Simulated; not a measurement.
# Cl4Cd2, HSE06: a self-consistent calculation at fixed positions

Program: an electronic-structure code (development build), plane waves with its own PAW datasets. The cell is a known structure type with other elements put in, at an estimated volume. It was generated, and needn't be a real material.

## Input

Lengths are in Å, energies in eV and positions fractional. Keys for the starting density, mixing and convergence are left out.

```yaml
crystal:
  lattice:
    - [1.941225, 3.362299, 0.0]
    - [-1.941225, 3.362299, 0.0]
    - [0.0, 0.0, 12.237755]
  atoms:
    - { symbol: Cl, position: [0.3333, 0.3334, 0.0] }
    - { symbol: Cl, position: [0.6666, 0.6667, 0.5] }
    - { symbol: Cd, position: [0.3333, 0.3334, 0.375] }
    - { symbol: Cd, position: [0.6666, 0.6667, 0.875] }
    - { symbol: Cl, position: [0.0, 0.0, 0.25] }
    - { symbol: Cl, position: [0.0, 0.0, 0.75] }
kpoints:
  mp_grid: { grid: [3, 3, 1], shift: [0, 0, 0] }
magnetization:
  spin_polarized: false
scf:
  occupations: { method: fermi_dirac }
hamiltonian:
  pseudopotentials: { kind: paw }
  xc: hse06
basis:
  ecutwfc: 420
```

## Result

The hybrid ran on the mesh above. Its free energy and density were then corrected to a 5×5×2 mesh, by adding the change that a PBE run showed between the two meshes.

- Free energy: -20843.7956 eV per cell, -3473.9659 eV per atom (its zero depends on the PAW datasets)
- Valence electrons: 68
- k-points at the start of the run: 4
- Spin: not polarised

Electrons near each atom are the smooth valence density's integral over a sphere (radii in Å: Cl 1.28, Cd 1.40). The spheres may overlap, only waves up to 11 Å⁻¹ are summed, and the values aren't ionic charges.

| Atom | Electrons |
|---|---|
| Cl 1 | 6.20 |
| Cl 2 | 6.20 |
| Cd 3 | 18.47 |
| Cd 4 | 18.47 |
| Cl 5 | 6.20 |
| Cl 6 | 6.20 |

Long-wave Fourier components of the smooth valence density, as the integral over the cell of the density times exp(-iG·r), in electrons:

| h k l | d, Å | Re | Im |
|---|---|---|---|
| 0 0 2 | 6.119 | 0.00 | 35.4 |
| 0 1 0 | 3.362 | -10.3 | 0.01 |
| 1 0 0 | 3.362 | -10.3 | -0.01 |
| 1 1 0 | 3.362 | -10.3 | 0.00 |
| 0 1 1 | 3.242 | -17.2 | 10.5 |
| 0 1 -1 | 3.242 | 17.2 | 10.5 |
| 1 0 1 | 3.242 | -17.2 | 10.5 |
| 1 0 -1 | 3.242 | 17.2 | 10.5 |
| 1 1 1 | 3.242 | 17.2 | -10.5 |
| 1 1 -1 | 3.242 | -17.2 | -10.5 |
| 0 0 4 | 3.059 | -12.9 | 0.00 |
| 0 1 2 | 2.947 | -10.3 | -13.2 |
| 0 1 -2 | 2.947 | -10.3 | 13.2 |
| 1 0 2 | 2.947 | -10.3 | -13.2 |

This state isn't known to be the ground state.
